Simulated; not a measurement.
# P8Si4Ir2Pd4Sn2, PBE: a self-consistent calculation at fixed positions

Program: an electronic-structure code (development build), plane waves with its own PAW datasets. The cell is a stack of two films. It was generated, and needn't be a real material.

## Input

Lengths are in Å, energies in eV and positions fractional. Keys for the starting density, mixing and convergence are left out.

```yaml
crystal:
  lattice:
    - [4.909972, 0.036951, 0.00728]
    - [-0.043706, -5.849448, -0.038025]
    - [0.015294, 0.067535, 10.504548]
  atoms:
    - { symbol: P, position: [0.6321, 0.697062, 0.079358] }
    - { symbol: P, position: [0.858392, 0.415404, 0.351011] }
    - { symbol: P, position: [0.348368, 0.205539, 0.200767] }
    - { symbol: P, position: [0.144693, 0.927895, 0.489657] }
    - { symbol: P, position: [0.8711, 0.948114, 0.199879] }
    - { symbol: P, position: [0.680527, 0.147539, 0.477536] }
    - { symbol: P, position: [0.141336, 0.414448, 0.07045] }
    - { symbol: P, position: [0.368209, 0.69472, 0.34945] }
    - { symbol: Si, position: [0.276065, 0.309376, 0.422071] }
    - { symbol: Si, position: [0.269835, 0.765091, 0.137241] }
    - { symbol: Si, position: [0.720181, 0.819435, 0.424213] }
    - { symbol: Si, position: [0.766871, 0.288692, 0.151607] }
    - { symbol: Ir, position: [0.417049, 0.748653, 0.705765] }
    - { symbol: Ir, position: [0.950945, 0.261795, 0.898217] }
    - { symbol: Pd, position: [0.967756, 0.020829, 0.70701] }
    - { symbol: Pd, position: [0.43861, 0.48241, 0.885671] }
    - { symbol: Pd, position: [0.975522, 0.498871, 0.713109] }
    - { symbol: Pd, position: [0.429684, 0.995767, 0.898743] }
    - { symbol: Sn, position: [0.418494, 0.222497, 0.691523] }
    - { symbol: Sn, position: [0.926332, 0.748709, 0.901641] }
kpoints:
  mp_grid: { grid: [4, 3, 2], shift: [0.0, 0.0, 0.0] }
magnetization:
  spin_polarized: false
scf:
  occupations: { method: fermi_dirac }
  lower_state_search: "off"
hamiltonian:
  pseudopotentials: { kind: paw }
  xc: pbe
basis:
  ecutwfc: 420
```

## Result

- Free energy: -72389.9233 eV per cell, -3619.4962 eV per atom (its zero depends on the PAW datasets)
- Energy extrapolated to zero smearing: -72389.7739 eV per cell
- Valence electrons: 190
- k-points at the start of the run: 14
- Spin: not polarised

Electrons near each atom are the smooth valence density's integral over a sphere (radii in Å: P 1.39, Si 1.40, Ir 1.40, Pd 1.40, Sn 1.40). The spheres may overlap, only waves up to 11 Å⁻¹ are summed, and the values aren't ionic charges.

| Atom | Electrons |
|---|---|
| P 1 | 5.31 |
| P 2 | 4.87 |
| P 3 | 4.99 |
| P 4 | 4.82 |
| P 5 | 4.94 |
| P 6 | 5.15 |
| P 7 | 5.60 |
| P 8 | 5.05 |
| Si 9 | 3.69 |
| Si 10 | 4.21 |
| Si 11 | 4.21 |
| Si 12 | 4.22 |
| Ir 13 | 16.00 |
| Ir 14 | 16.35 |
| Pd 15 | 17.66 |
| Pd 16 | 17.70 |
| Pd 17 | 17.58 |
| Pd 18 | 17.49 |
| Sn 19 | 12.54 |
| Sn 20 | 12.60 |

Long-wave Fourier components of the smooth valence density, as its integral over the cell times exp(-iG·r), in electrons:

| h k l | d, Å | Re | Im |
|---|---|---|---|
| 0 0 1 | 10.504 | 27.5 | 70.2 |
| 0 1 0 | 5.849 | 1.71 | -3.81 |
| 0 0 2 | 5.252 | -28.2 | 22.0 |
| 0 1 -1 | 5.138 | -7.74 | -1.83 |
| 0 1 1 | 5.082 | -5.62 | -0.38 |
| 1 0 0 | 4.910 | 3.30 | -9.84 |
| 1 0 1 | 4.452 | 5.09 | 4.32 |
| 1 0 -1 | 4.443 | -12.1 | -5.48 |
| 0 1 -2 | 3.933 | -0.34 | 3.63 |
| 0 1 2 | 3.883 | 4.15 | -5.68 |
| 1 -1 0 | 3.788 | -3.00 | 8.02 |
| 1 1 0 | 3.733 | -1.03 | -7.10 |
| 1 0 2 | 3.591 | -8.62 | -2.94 |
| 1 0 -2 | 3.582 | -5.80 | 11.6 |

This state isn't known to be the ground state.
